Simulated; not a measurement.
# GdNi2In9, r2SCAN: a self-consistent calculation at fixed positions

Program: an electronic-structure code (development build), plane waves with its own PAW datasets. The cell is a known structure type with other elements put in, at an estimated volume. It was generated, and needn't be a real material.

## Input

Lengths are in Å, energies in eV and positions fractional. Keys for the starting density, mixing and convergence are left out.

```yaml
crystal:
  lattice:
    - [4.41068359, 7.63952524, 0.0]
    - [-4.41068359, 7.63952524, 0.0]
    - [0.0, 0.0, 4.25239771]
  atoms:
    - { symbol: Gd, position: [0.0, 0.0, 0.0] }
    - { symbol: Ni, position: [0.3333, 0.3334, 0.0] }
    - { symbol: Ni, position: [0.6666, 0.6667, 0.0] }
    - { symbol: In, position: [0.20837, 0.20837, 0.5] }
    - { symbol: In, position: [0.79163, 0.41674, 0.5] }
    - { symbol: In, position: [0.58326, 0.20837, 0.5] }
    - { symbol: In, position: [0.79163, 0.79163, 0.5] }
    - { symbol: In, position: [0.20837, 0.58326, 0.5] }
    - { symbol: In, position: [0.41674, 0.79163, 0.5] }
    - { symbol: In, position: [0.0, 0.5, 0.0] }
    - { symbol: In, position: [0.5, 0.5, 0.0] }
    - { symbol: In, position: [0.5, 0.0, 0.0] }
kpoints:
  mp_grid: { grid: [3, 3, 4], shift: [0.0, 0.0, 0.0] }
magnetization:
  spin_polarized: false
scf:
  occupations: { method: fermi_dirac }
  lower_state_search: standard
hamiltonian:
  pseudopotentials: { kind: paw }
  xc: r2scan
basis:
  ecutwfc: 500
```

## Result

- Free energy: -71537.4419 eV per cell, -5961.4535 eV per atom (its zero depends on the PAW datasets)
- Energy extrapolated to zero smearing: -71537.3279 eV per cell
- Valence electrons: 171
- k-points at the start of the run: 19 (the crystal's symmetry wasn't imposed)
- Spin: not polarised

Electrons near each atom are the smooth valence density's integral over a sphere (radii in Å: Gd 1.40, Ni 1.38, In 1.40). The spheres may overlap, only waves up to 11 Å⁻¹ are summed, and the values aren't ionic charges.

| Atom | Electrons |
|---|---|
| Gd 1 | 15.71 |
| Ni 2 | 17.70 |
| Ni 3 | 17.70 |
| In 4 | 11.44 |
| In 5 | 11.44 |
| In 6 | 11.44 |
| In 7 | 11.44 |
| In 8 | 11.44 |
| In 9 | 11.44 |
| In 10 | 11.57 |
| In 11 | 11.57 |
| In 12 | 11.57 |

Long-wave Fourier components of the smooth valence density, as its integral over the cell times exp(-iG·r), in electrons:

| h k l | d, Å | Re | Im |
|---|---|---|---|
| 0 1 0 | 7.639 | -21.0 | 0.01 |
| 1 0 0 | 7.639 | -21.0 | -0.01 |
| 1 1 0 | 7.639 | -21.0 | 0.00 |
| 1 -1 0 | 4.411 | 27.0 | 0.02 |
| 1 2 0 | 4.411 | 27.0 | -0.01 |
| 2 1 0 | 4.411 | 27.0 | 0.01 |
| 0 0 1 | 4.252 | 15.3 | 0.00 |
| 0 2 0 | 3.820 | 2.15 | 0.01 |
| 2 0 0 | 3.820 | 2.15 | -0.01 |
| 2 2 0 | 3.820 | 2.13 | 0.00 |
| 0 1 1 | 3.716 | -5.49 | 0.00 |
| 0 1 -1 | 3.716 | -5.49 | 0.00 |
| 1 0 1 | 3.716 | -5.49 | 0.00 |
| 1 0 -1 | 3.716 | -5.49 | 0.00 |

This state isn't known to be the ground state.
